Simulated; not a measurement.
# Ni4Ge2O8, PBE +U: a self-consistent calculation at fixed positions

Program: an electronic-structure code (development build), plane waves with its own PAW datasets. The cell is a known structure type with other elements put in, at an estimated volume. It was generated, and needn't be a real material.

## Input

Lengths are in Å, energies in eV and positions fractional. Keys for the starting density, mixing and convergence are left out.

```yaml
crystal:
  lattice:
    - [0.0, 3.88809612, 3.88809612]
    - [3.88809612, 0.0, 3.88809612]
    - [3.88809612, 3.88809612, 0.0]
  atoms:
    - { symbol: Ni, position: [0.0, 0.0, 0.0], spin: 2.0 }
    - { symbol: Ni, position: [0.5, 0.0, 0.0], spin: 2.0 }
    - { symbol: Ni, position: [0.0, 0.0, 0.5], spin: 2.0 }
    - { symbol: Ni, position: [0.0, 0.5, 0.0], spin: 2.0 }
    - { symbol: Ge, position: [0.625, 0.625, 0.625] }
    - { symbol: Ge, position: [0.375, 0.375, 0.375] }
    - { symbol: O, position: [0.7498, 0.7498, 0.2506] }
    - { symbol: O, position: [0.2502, 0.7494, 0.2502] }
    - { symbol: O, position: [0.7498, 0.7498, 0.7498] }
    - { symbol: O, position: [0.7494, 0.2502, 0.2502] }
    - { symbol: O, position: [0.7498, 0.2506, 0.7498] }
    - { symbol: O, position: [0.2502, 0.2502, 0.7494] }
    - { symbol: O, position: [0.2506, 0.7498, 0.7498] }
    - { symbol: O, position: [0.2502, 0.2502, 0.2502] }
kpoints:
  mp_grid: { grid: [4, 4, 4], shift: [0.0, 0.0, 0.0] }
magnetization:
  spin_polarized: true
scf:
  occupations: { method: fermi_dirac, width: 0.0787 }
hamiltonian:
  pseudopotentials: { kind: paw }
  xc: pbe
  hubbard:
    projectors: all-electron-ortho-atomic
    sites: [{ species: Ni, l: d, u_eff: 6.58 }]
basis:
  ecutwfc: 420
```

## Result

- Free energy: -36474.5917 eV per cell, -2605.3280 eV per atom (its zero depends on the PAW datasets)
- Energy extrapolated to zero smearing: -36474.5917 eV per cell
- Valence electrons: 148
- k-points at the start of the run: 8
- Spin: collinear
- Total spin moment of the cell: about 8.1 μB

Electrons near each atom are the smooth valence density's integral over a sphere (radii in Å: Ni 1.38, Ge 1.40, O 0.95). The spheres may overlap, only waves up to 11 Å⁻¹ are summed, and the values aren't ionic charges. The spin moments are the program's own, from other spheres that don't overlap.

| Atom | Electrons | Spin moment, μB |
|---|---|---|
| Ni 1 | 18.56 | 1.66 |
| Ni 2 | 18.56 | 1.66 |
| Ni 3 | 18.56 | 1.66 |
| Ni 4 | 18.56 | 1.66 |
| Ge 5 | 16.07 | 0.01 |
| Ge 6 | 16.07 | 0.01 |
| O 7 | 5.97 | 0.11 |
| O 8 | 5.97 | 0.11 |
| O 9 | 5.97 | 0.11 |
| O 10 | 5.97 | 0.11 |
| O 11 | 5.97 | 0.11 |
| O 12 | 5.97 | 0.11 |
| O 13 | 5.97 | 0.11 |
| O 14 | 5.97 | 0.11 |

Long-wave Fourier components of the smooth valence density, as its integral over the cell times exp(-iG·r), in electrons:

| h k l | d, Å | Re | Im |
|---|---|---|---|
| 0 0 1 | 4.490 | 14.9 | 0.00 |
| 0 1 0 | 4.490 | 14.9 | 0.00 |
| 1 0 0 | 4.490 | 14.9 | 0.00 |
| 1 1 1 | 4.490 | -14.9 | 0.00 |
| 1 2 1 | 2.749 | -18.0 | 0.00 |
| 2 1 1 | 2.749 | -18.0 | 0.00 |
| 0 1 -1 | 2.749 | 18.0 | 0.00 |
| 1 0 -1 | 2.749 | 18.0 | 0.00 |
| 1 1 2 | 2.749 | -18.0 | 0.00 |
| 1 -1 0 | 2.749 | 18.0 | 0.00 |
| 1 1 -1 | 2.345 | -35.3 | 0.00 |
| 1 2 0 | 2.345 | 35.3 | 0.00 |
| 1 2 2 | 2.345 | 35.3 | 0.00 |
| 2 1 0 | 2.345 | 35.3 | 0.00 |

This state isn't known to be the ground state.
